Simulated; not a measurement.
# B3W2, r2SCAN0: a self-consistent calculation at fixed positions

Program: an electronic-structure code (development build), plane waves with its own PAW datasets. The cell is a known structure type with other elements put in, then strained and with its atoms displaced. It was generated, and needn't be a real material.

## Input

Lengths are in Å, energies in eV and positions fractional. Keys for the starting density, mixing and convergence are left out.

```yaml
crystal:
  lattice:
    - [-0.015812, -0.02862, 3.136349]
    - [3.457217, -2.196044, 1.571126]
    - [3.455723, 2.169217, -1.606337]
  atoms:
    - { symbol: B, position: [0.007565, 0.993107, 0.004849] }
    - { symbol: W, position: [0.49984, 0.706773, 0.693336] }
    - { symbol: W, position: [0.498406, 0.293926, 0.294231] }
    - { symbol: B, position: [0.797627, 0.696292, 0.294214] }
    - { symbol: B, position: [0.209894, 0.299109, 0.70275] }
kpoints:
  mp_grid: { grid: [5, 3, 3], shift: [0, 0, 0] }
magnetization:
  spin_polarized: false
scf:
  occupations: { method: gaussian, width: 0.0114 }
hamiltonian:
  pseudopotentials: { kind: paw }
  xc: r2scan0
basis:
  ecutwfc: 500
```

## Result

The hybrid ran on the mesh above. Its free energy and density were then corrected to a 7×5×5 mesh, by adding the change that an r2SCAN run showed between the two meshes.

- Free energy: -21255.3784 eV per cell, -4251.0757 eV per atom (its zero depends on the PAW datasets)
- Valence electrons: 37
- k-points at the start of the run: 23
- Spin: not polarised

Electrons near each atom are the smooth valence density's integral over a sphere (radii in Å: B 1.15, W 1.40). The spheres may overlap, only waves up to 11 Å⁻¹ are summed, and the values aren't ionic charges.

| Atom | Electrons |
|---|---|
| B 1 | 2.87 |
| W 2 | 13.02 |
| W 3 | 13.01 |
| B 4 | 3.45 |
| B 5 | 3.42 |

Long-wave Fourier components of the smooth valence density, as its integral over the cell times exp(-iG·r), in electrons:

| h k l | d, Å | Re | Im |
|---|---|---|---|
| 0 1 0 | 3.687 | -4.32 | 0.07 |
| 0 0 1 | 3.660 | -4.91 | -0.28 |
| 0 1 1 | 3.456 | -9.20 | -0.43 |
| 1 0 -1 | 2.867 | 3.05 | -0.08 |
| 1 1 0 | 2.845 | 2.32 | 0.03 |
| 1 1 -1 | 2.564 | -10.3 | 0.45 |
| 1 0 0 | 2.519 | -10.2 | -0.13 |
| 0 1 -1 | 2.168 | 8.48 | -0.33 |
| 1 0 -2 | 2.063 | 7.45 | -0.49 |
| 1 2 0 | 2.055 | 7.93 | 0.03 |
| 1 -1 -1 | 2.048 | 7.56 | -0.26 |
| 0 2 1 | 2.042 | 6.16 | 0.23 |
| 0 1 2 | 2.028 | 6.38 | 0.45 |
| 1 1 1 | 2.023 | 7.28 | 0.26 |

This state isn't known to be the ground state.
